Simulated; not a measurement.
# SeK2, r2SCAN: a self-consistent calculation at fixed positions

Program: an electronic-structure code (development build), plane waves with its own PAW datasets. The cell matches entry 1011376 of the Crystallography Open Database, at 0.999 times its volume per atom.

## Input

Lengths are in Å, energies in eV and positions fractional. Keys for the starting density, mixing and convergence are left out.

```yaml
crystal:
  lattice:
    - [0.0, 3.836169, 3.836169]
    - [3.836169, 0.0, 3.836169]
    - [3.836169, 3.836169, 0.0]
  atoms:
    - { symbol: Se, position: [0.0, 0.0, 0.0] }
    - { symbol: K, position: [0.25, 0.25, 0.25] }
    - { symbol: K, position: [0.75, 0.75, 0.75] }
kpoints:
  mp_grid: { grid: [4, 4, 4], shift: [0.0, 0.0, 0.0] }
magnetization:
  spin_polarized: false
scf:
  occupations: { method: fermi_dirac, width: 0.0336 }
  lower_state_search: "off"
hamiltonian:
  pseudopotentials: { kind: paw }
  xc: r2scan
basis:
  ecutwfc: 500
```

## Result

- Free energy: -8566.9818 eV per cell, -2855.6606 eV per atom (its zero depends on the PAW datasets)
- Energy extrapolated to zero smearing: -8566.9818 eV per cell
- Valence electrons: 34
- k-points at the start of the run: 8
- Spin: not polarised

Electrons near each atom are the smooth valence density's integral over a sphere (radii in Å: Se 1.40, K 1.40). The spheres may overlap, only waves up to 11 Å⁻¹ are summed, and the values aren't ionic charges.

| Atom | Electrons |
|---|---|
| Se 1 | 15.07 |
| K 2 | 7.81 |
| K 3 | 7.81 |

Long-wave Fourier components of the smooth valence density, as its integral over the cell times exp(-iG·r), in electrons:

| h k l | d, Å | Re | Im |
|---|---|---|---|
| 0 0 1 | 4.430 | 13.5 | 0.00 |
| 0 1 0 | 4.430 | 13.5 | 0.00 |
| 1 0 0 | 4.430 | 13.5 | 0.00 |
| 1 1 1 | 4.430 | 13.5 | 0.00 |
| 0 1 1 | 3.836 | 0.51 | 0.00 |
| 1 0 1 | 3.836 | 0.51 | 0.00 |
| 1 1 0 | 3.836 | 0.51 | 0.00 |
| 0 1 -1 | 2.713 | 19.2 | 0.00 |
| 1 0 -1 | 2.713 | 19.2 | 0.00 |
| 1 1 2 | 2.713 | 19.2 | 0.00 |
| 1 2 1 | 2.713 | 19.2 | 0.00 |
| 1 -1 0 | 2.713 | 19.2 | 0.00 |
| 2 1 1 | 2.713 | 19.2 | 0.00 |
| 0 1 2 | 2.313 | 8.79 | 0.00 |

This state isn't known to be the ground state.
